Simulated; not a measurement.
# Pb4Tl8Zr4S16, r2SCAN: a self-consistent calculation at fixed positions

Program: an electronic-structure code (development build), plane waves with its own PAW datasets. The cell is a slab in vacuum. It was generated, and needn't be a real material.

## Input

Lengths are in Å, energies in eV and positions fractional. Keys for the starting density, mixing and convergence are left out.

```yaml
crystal:
  lattice:
    - [10.373046, 0.0, 0.0]
    - [0.561197, -9.437941, 0.0]
    - [0.0, 0.0, 24.08475831]
  atoms:
    - { symbol: Pb, position: [0.753648, 0.699197, 0.4721606] }
    - { symbol: Pb, position: [0.14588, 0.337929, 0.63997909] }
    - { symbol: Pb, position: [0.675717, 0.951495, 0.35792615] }
    - { symbol: Pb, position: [0.094152, 0.608827, 0.51510903] }
    - { symbol: Tl, position: [0.559101, 0.370294, 0.39558884] }
    - { symbol: Tl, position: [0.954426, 0.989954, 0.56961874] }
    - { symbol: Tl, position: [0.237131, 0.183898, 0.46512194] }
    - { symbol: Tl, position: [0.651952, 0.866639, 0.64401628] }
    - { symbol: Tl, position: [0.87271, 0.293016, 0.43351903] }
    - { symbol: Tl, position: [0.281973, 0.938248, 0.59954671] }
    - { symbol: Tl, position: [0.166614, 0.464594, 0.35931026] }
    - { symbol: Tl, position: [0.592644, 0.100518, 0.52243924] }
    - { symbol: Zr, position: [0.030302, 0.859397, 0.39220326] }
    - { symbol: Zr, position: [0.453433, 0.517834, 0.56389276] }
    - { symbol: Zr, position: [0.38981, 0.770418, 0.44001542] }
    - { symbol: Zr, position: [0.809066, 0.427, 0.59708241] }
    - { symbol: S, position: [0.174873, 0.871015, 0.46460153] }
    - { symbol: S, position: [0.601303, 0.543055, 0.64707971] }
    - { symbol: S, position: [0.320064, 0.519043, 0.46519191] }
    - { symbol: S, position: [0.736624, 0.179944, 0.6276044] }
    - { symbol: S, position: [0.229936, 0.763683, 0.3529203] }
    - { symbol: S, position: [0.665434, 0.427764, 0.51679417] }
    - { symbol: S, position: [0.08225, 0.152143, 0.35682337] }
    - { symbol: S, position: [0.5257, 0.789068, 0.53423666] }
    - { symbol: S, position: [0.851211, 0.969721, 0.44133175] }
    - { symbol: S, position: [0.257897, 0.629952, 0.59902702] }
    - { symbol: S, position: [0.962245, 0.611446, 0.40680391] }
    - { symbol: S, position: [0.39119, 0.253195, 0.57642416] }
    - { symbol: S, position: [0.565415, 0.686104, 0.38424186] }
    - { symbol: S, position: [0.993313, 0.313372, 0.54729065] }
    - { symbol: S, position: [0.46447, 0.024556, 0.407137] }
    - { symbol: S, position: [0.86635, 0.679989, 0.58495262] }
kpoints:
  mp_grid: { grid: [2, 2, 1], shift: [0.5, 0.5, 0.0] }
magnetization:
  spin_polarized: false
scf:
  occupations: { method: fermi_dirac }
  lower_state_search: "off"
hamiltonian:
  pseudopotentials: { kind: paw }
  xc: r2scan
efield:
  axis: 3
  dipole_correction: true
basis:
  ecutwfc: 500
```

## Result

- Free energy: -170649.0279 eV per cell, -5332.7821 eV per atom (its zero depends on the PAW datasets)
- Energy extrapolated to zero smearing: -170648.9988 eV per cell
- Valence electrons: 304
- k-points at the start of the run: 2
- Spin: not polarised

Electrons near each atom are the smooth valence density's integral over a sphere (radii in Å: Pb 1.40, Tl 1.40, Zr 1.40, S 1.32). The spheres may overlap, only waves up to 11 Å⁻¹ are summed, and the values aren't ionic charges.

| Atom | Electrons |
|---|---|
| Pb 1 | 11.91 |
| Pb 2 | 11.79 |
| Pb 3 | 11.91 |
| Pb 4 | 11.93 |
| Tl 5 | 11.13 |
| Tl 6 | 11.15 |
| Tl 7 | 11.17 |
| Tl 8 | 11.14 |
| Tl 9 | 11.17 |
| Tl 10 | 11.13 |
| Tl 11 | 11.20 |
| Tl 12 | 11.20 |
| Zr 13 | 10.17 |
| Zr 14 | 9.91 |
| Zr 15 | 10.00 |
| Zr 16 | 9.98 |
| S 17 | 5.57 |
| S 18 | 5.31 |
| S 19 | 5.39 |
| S 20 | 5.21 |
| S 21 | 5.39 |
| S 22 | 5.44 |
| S 23 | 5.11 |
| S 24 | 5.33 |
| S 25 | 5.42 |
| S 26 | 5.41 |
| S 27 | 5.39 |
| S 28 | 5.24 |
| S 29 | 5.39 |
| S 30 | 5.36 |
| S 31 | 5.31 |
| S 32 | 5.32 |

Long-wave Fourier components of the smooth valence density, as its integral over the cell times exp(-iG·r), in electrons:

| h k l | d, Å | Re | Im |
|---|---|---|---|
| 0 0 1 | 24.085 | -250 | -5.30 |
| 0 0 2 | 12.042 | 122 | 6.72 |
| 1 0 0 | 10.355 | 0.33 | 1.95 |
| 1 0 1 | 9.513 | -7.52 | -6.84 |
| 1 0 -1 | 9.513 | 6.88 | 3.78 |
| 0 1 0 | 9.438 | -6.90 | 14.5 |
| 0 1 1 | 8.787 | 15.5 | -19.3 |
| 0 1 -1 | 8.787 | -1.82 | -5.44 |
| 0 0 3 | 8.028 | 2.31 | -3.75 |
| 1 0 2 | 7.851 | 7.41 | 6.15 |
| 1 0 -2 | 7.851 | -7.28 | -5.19 |
| 0 1 2 | 7.428 | -18.7 | 16.7 |
| 0 1 -2 | 7.428 | 5.66 | -1.70 |
| 1 1 0 | 7.191 | -5.53 | 1.97 |

This state isn't known to be the ground state.
